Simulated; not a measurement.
# CaNiO2, PBE: a self-consistent calculation at fixed positions

Program: an electronic-structure code (development build), plane waves with its own PAW datasets. The cell is disordered. It was generated, and needn't be a real material.

## Input

Lengths are in Å, energies in eV and positions fractional. Keys for the starting density, mixing and convergence are left out.

```yaml
crystal:
  lattice:
    - [4.113355, -0.388492, -0.045678]
    - [0.400825, 3.772759, -0.455547]
    - [0.372418, -0.172582, 3.517118]
  atoms:
    - { symbol: Ca, position: [0.594086, 0.661403, 0.304351] }
    - { symbol: Ni, position: [0.069529, 0.395603, 0.718666] }
    - { symbol: O, position: [0.107329, 0.005221, 0.228157] }
    - { symbol: O, position: [0.425413, 0.070849, 0.889794] }
kpoints:
  mp_grid: { grid: [5, 5, 5], shift: [0.5, 0.0, 0.5] }
magnetization:
  spin_polarized: false
scf:
  occupations: { method: fermi_dirac }
  lower_state_search: "off"
hamiltonian:
  pseudopotentials: { kind: paw }
  xc: pbe
basis:
  ecutwfc: 420
```

## Result

- Free energy: -8788.4543 eV per cell, -2197.1136 eV per atom (its zero depends on the PAW datasets)
- Energy extrapolated to zero smearing: -8788.3938 eV per cell
- Valence electrons: 40
- k-points at the start of the run: 63
- Spin: not polarised

Electrons near each atom are the smooth valence density's integral over a sphere (radii in Å: Ca 1.40, Ni 1.38, O 0.95). The spheres may overlap, only waves up to 11 Å⁻¹ are summed, and the values aren't ionic charges.

| Atom | Electrons |
|---|---|
| Ca 1 | 8.54 |
| Ni 2 | 17.32 |
| O 3 | 5.46 |
| O 4 | 5.49 |

Long-wave Fourier components of the smooth valence density, as its integral over the cell times exp(-iG·r), in electrons:

| h k l | d, Å | Re | Im |
|---|---|---|---|
| 1 0 0 | 4.110 | 7.46 | -8.02 |
| 0 1 0 | 3.773 | -5.89 | -5.70 |
| 0 0 1 | 3.480 | -0.66 | 6.61 |
| 1 1 0 | 2.820 | -14.0 | -11.0 |
| 1 0 1 | 2.800 | 3.52 | 8.63 |
| 0 1 -1 | 2.786 | -6.66 | 7.91 |
| 1 -1 0 | 2.741 | -0.56 | 7.99 |
| 1 0 -1 | 2.532 | -9.57 | -10.9 |
| 0 1 1 | 2.378 | 17.4 | -9.66 |
| 1 -1 1 | 2.373 | -10.5 | -18.6 |
| 1 1 -1 | 2.244 | 3.59 | 17.3 |
| 1 1 1 | 2.141 | -3.22 | -13.5 |
| 2 0 0 | 2.055 | 10.9 | -12.1 |
| 1 -1 -1 | 1.984 | 6.87 | 6.98 |

This state isn't known to be the ground state.
